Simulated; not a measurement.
# Rb3Au3Bi2, PBEsol: a self-consistent calculation at fixed positions

Program: an electronic-structure code (development build), plane waves with its own PAW datasets. The cell is a known structure type with other elements put in, at an estimated volume. It was generated, and needn't be a real material.

## Input

Lengths are in Å, energies in eV and positions fractional. Keys for the starting density, mixing and convergence are left out.

```yaml
crystal:
  lattice:
    - [3.253332, 5.634934, 0.0]
    - [-3.253332, 5.634934, 0.0]
    - [-3.253332, 1.878308, 7.30144]
  atoms:
    - { symbol: Rb, position: [0.5, 0.0, 0.5] }
    - { symbol: Rb, position: [0.0813, 0.8374, 0.2439] }
    - { symbol: Rb, position: [0.9187, 0.1626, 0.7561] }
    - { symbol: Au, position: [0.5, 0.5, 0.0] }
    - { symbol: Au, position: [0.0, 0.5, 0.0] }
    - { symbol: Au, position: [0.5, 0.0, 0.0] }
    - { symbol: Bi, position: [0.2471, 0.5058, 0.7413] }
    - { symbol: Bi, position: [0.7529, 0.4942, 0.2587] }
kpoints:
  mp_grid: { grid: [4, 4, 3], shift: [0.0, 0.0, 0.0] }
magnetization:
  spin_polarized: false
scf:
  occupations: { method: tetrahedron }
  lower_state_search: "off"
hamiltonian:
  pseudopotentials: { kind: paw }
  xc: pbesol
basis:
  ecutwfc: 420
```

## Result

- Free energy: -73158.6392 eV per cell, -9144.8299 eV per atom (its zero depends on the PAW datasets)
- Valence electrons: 114
- k-points at the start of the run: 17
- Spin: not polarised

Electrons near each atom are the smooth valence density's integral over a sphere (radii in Å: Rb 1.40, Au 1.40, Bi 1.40). The spheres may overlap, only waves up to 11 Å⁻¹ are summed, and the values aren't ionic charges.

| Atom | Electrons |
|---|---|
| Rb 1 | 7.44 |
| Rb 2 | 7.47 |
| Rb 3 | 7.47 |
| Au 4 | 17.86 |
| Au 5 | 17.86 |
| Au 6 | 17.86 |
| Bi 7 | 13.07 |
| Bi 8 | 13.07 |

Long-wave Fourier components of the smooth valence density, as its integral over the cell times exp(-iG·r), in electrons:

| h k l | d, Å | Re | Im |
|---|---|---|---|
| 0 0 1 | 7.301 | 43.9 | 0.00 |
| 1 0 0 | 5.457 | -10.8 | 0.00 |
| 1 1 0 | 5.457 | -10.8 | 0.00 |
| 0 1 1 | 5.457 | -10.8 | 0.00 |
| 0 1 0 | 5.011 | -26.0 | 0.00 |
| 1 0 -1 | 5.011 | -26.0 | 0.00 |
| 1 1 1 | 5.011 | -26.0 | 0.00 |
| 1 0 1 | 3.927 | 6.38 | 0.00 |
| 0 1 2 | 3.927 | 6.38 | 0.00 |
| 1 1 -1 | 3.927 | 6.38 | 0.00 |
| 0 0 2 | 3.651 | 16.6 | 0.00 |
| 0 1 -1 | 3.459 | -24.3 | 0.00 |
| 1 0 -2 | 3.459 | -24.3 | 0.00 |
| 1 1 2 | 3.459 | -24.3 | 0.00 |

This state isn't known to be the ground state.
